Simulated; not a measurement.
# Ge3LaIr, HSE06: a self-consistent calculation at fixed positions

Program: an electronic-structure code (development build), plane waves with its own PAW datasets. The cell is a known structure type with other elements put in, then strained and with its atoms displaced. It was generated, and needn't be a real material.

## Input

Lengths are in Å, energies in eV and positions fractional. Keys for the starting density, mixing and convergence are left out.

```yaml
crystal:
  lattice:
    - [0.008674, 4.231087, -0.092597]
    - [4.273032, 0.008674, 0.046918]
    - [2.087634, 2.224915, -5.097264]
  atoms:
    - { symbol: Ge, position: [0.76702, 0.766703, 0.471955] }
    - { symbol: La, position: [0.324415, 0.330381, 0.33299] }
    - { symbol: Ge, position: [0.603995, 0.084291, 0.799184] }
    - { symbol: Ge, position: [0.107861, 0.597013, 0.797664] }
    - { symbol: Ir, position: [0.008862, 0.001902, 0.985759] }
kpoints:
  mp_grid: { grid: [3, 3, 2], shift: [0, 0, 0] }
magnetization:
  spin_polarized: false
scf:
  occupations: { method: cold, width: 0.0148 }
hamiltonian:
  pseudopotentials: { kind: paw }
  xc: hse06
basis:
  ecutwfc: 420
```

## Result

The hybrid ran on the mesh above. Its free energy and density were then corrected to a 5×5×4 mesh, by adding the change that a PBE run showed between the two meshes.

- Free energy: -31082.6009 eV per cell, -6216.5202 eV per atom (its zero depends on the PAW datasets)
- Valence electrons: 70
- k-points at the start of the run: 10
- Spin: not polarised

Electrons near each atom are the smooth valence density's integral over a sphere (radii in Å: Ge 1.40, La 1.40, Ir 1.40). The spheres may overlap, only waves up to 11 Å⁻¹ are summed, and the values aren't ionic charges.

| Atom | Electrons |
|---|---|
| Ge 1 | 13.24 |
| La 2 | 8.26 |
| Ge 3 | 13.48 |
| Ge 4 | 13.42 |
| Ir 5 | 16.55 |

Long-wave Fourier components of the smooth valence density, as its integral over the cell times exp(-iG·r), in electrons:

| h k l | d, Å | Re | Im |
|---|---|---|---|
| 0 0 1 | 5.070 | 5.58 | 15.7 |
| 0 1 0 | 3.968 | 11.3 | 6.45 |
| 1 0 1 | 3.963 | 10.1 | -5.86 |
| 0 1 1 | 3.907 | 9.67 | -4.48 |
| 1 0 0 | 3.845 | 10.7 | 4.91 |
| 1 1 1 | 3.012 | 4.32 | -0.43 |
| 1 -1 0 | 2.998 | 4.34 | 1.55 |
| 1 0 2 | 2.697 | 9.91 | 10.1 |
| 0 1 -1 | 2.679 | 10.2 | -9.78 |
| 1 -1 1 | 2.634 | -8.55 | -20.3 |
| 0 1 2 | 2.623 | 8.80 | 9.99 |
| 1 1 2 | 2.607 | -6.37 | -20.0 |
| 1 0 -1 | 2.587 | 8.50 | -9.50 |
| 1 1 0 | 2.573 | -7.63 | 20.2 |

This state isn't known to be the ground state.
